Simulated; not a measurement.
# O10Eu2CsTa3, r2SCAN: a self-consistent calculation at fixed positions

Program: an electronic-structure code (development build), plane waves with its own PAW datasets. The cell is a known structure type with other elements put in, at an estimated volume. It was generated, and needn't be a real material.

## Input

Lengths are in Å, energies in eV and positions fractional. Keys for the starting density, mixing and convergence are left out.

```yaml
crystal:
  lattice:
    - [3.976747, 0.0, 0.0]
    - [0.0, 3.976747, 0.0]
    - [0.0, 0.0, 15.845691]
  atoms:
    - { symbol: O, position: [0.0, 0.5, 0.257] }
    - { symbol: O, position: [0.5, 0.0, 0.257] }
    - { symbol: O, position: [0.0, 0.5, 0.743] }
    - { symbol: O, position: [0.5, 0.0, 0.743] }
    - { symbol: Eu, position: [0.5, 0.5, 0.1442] }
    - { symbol: Eu, position: [0.5, 0.5, 0.8558] }
    - { symbol: O, position: [0.0, 0.0, 0.396] }
    - { symbol: O, position: [0.0, 0.0, 0.604] }
    - { symbol: Cs, position: [0.5, 0.5, 0.5] }
    - { symbol: Ta, position: [0.0, 0.0, 0.2832] }
    - { symbol: Ta, position: [0.0, 0.0, 0.7168] }
    - { symbol: O, position: [0.0, 0.0, 0.128] }
    - { symbol: O, position: [0.0, 0.0, 0.872] }
    - { symbol: O, position: [0.0, 0.5, 0.0] }
    - { symbol: O, position: [0.5, 0.0, 0.0] }
    - { symbol: Ta, position: [0.0, 0.0, 0.0] }
kpoints:
  mp_grid: { grid: [5, 5, 2], shift: [0.5, 0.5, 0.0] }
magnetization:
  spin_polarized: false
scf:
  occupations: { method: fermi_dirac, width: 0.0101 }
  lower_state_search: standard
hamiltonian:
  pseudopotentials: { kind: paw }
  xc: r2scan
basis:
  ecutwfc: 500
```

## Result

- Free energy: -58774.2947 eV per cell, -3673.3934 eV per atom (its zero depends on the PAW datasets)
- Energy extrapolated to zero smearing: -58774.2847 eV per cell
- Valence electrons: 142
- k-points at the start of the run: 26 (the crystal's symmetry wasn't imposed)
- Spin: not polarised

Electrons near each atom are the smooth valence density's integral over a sphere (radii in Å: O 0.95, Eu 1.40, Cs 1.40, Ta 1.40). The spheres may overlap, only waves up to 11 Å⁻¹ are summed, and the values aren't ionic charges.

| Atom | Electrons |
|---|---|
| O 1 | 5.79 |
| O 2 | 5.79 |
| O 3 | 5.79 |
| O 4 | 5.79 |
| Eu 5 | 14.64 |
| Eu 6 | 14.64 |
| O 7 | 5.74 |
| O 8 | 5.74 |
| Cs 9 | 6.68 |
| Ta 10 | 11.84 |
| Ta 11 | 11.84 |
| O 12 | 5.71 |
| O 13 | 5.71 |
| O 14 | 5.81 |
| O 15 | 5.81 |
| Ta 16 | 11.84 |

Long-wave Fourier components of the smooth valence density, as its integral over the cell times exp(-iG·r), in electrons:

| h k l | d, Å | Re | Im |
|---|---|---|---|
| 0 0 1 | 15.846 | 28.8 | 0.00 |
| 0 0 2 | 7.923 | -18.2 | 0.00 |
| 0 0 3 | 5.282 | 0.63 | 0.00 |
| 0 1 0 | 3.977 | 17.5 | 0.00 |
| 1 0 0 | 3.977 | 17.5 | 0.00 |
| 0 0 4 | 3.961 | 14.5 | 0.00 |
| 0 1 1 | 3.857 | -6.16 | 0.00 |
| 0 1 -1 | 3.857 | -6.15 | 0.00 |
| 1 0 1 | 3.857 | -6.16 | 0.00 |
| 1 0 -1 | 3.857 | -6.15 | 0.00 |
| 0 1 2 | 3.554 | -2.69 | 0.00 |
| 0 1 -2 | 3.554 | -2.69 | 0.00 |
| 1 0 2 | 3.554 | -2.69 | 0.00 |
| 1 0 -2 | 3.554 | -2.69 | 0.00 |

This state isn't known to be the ground state.
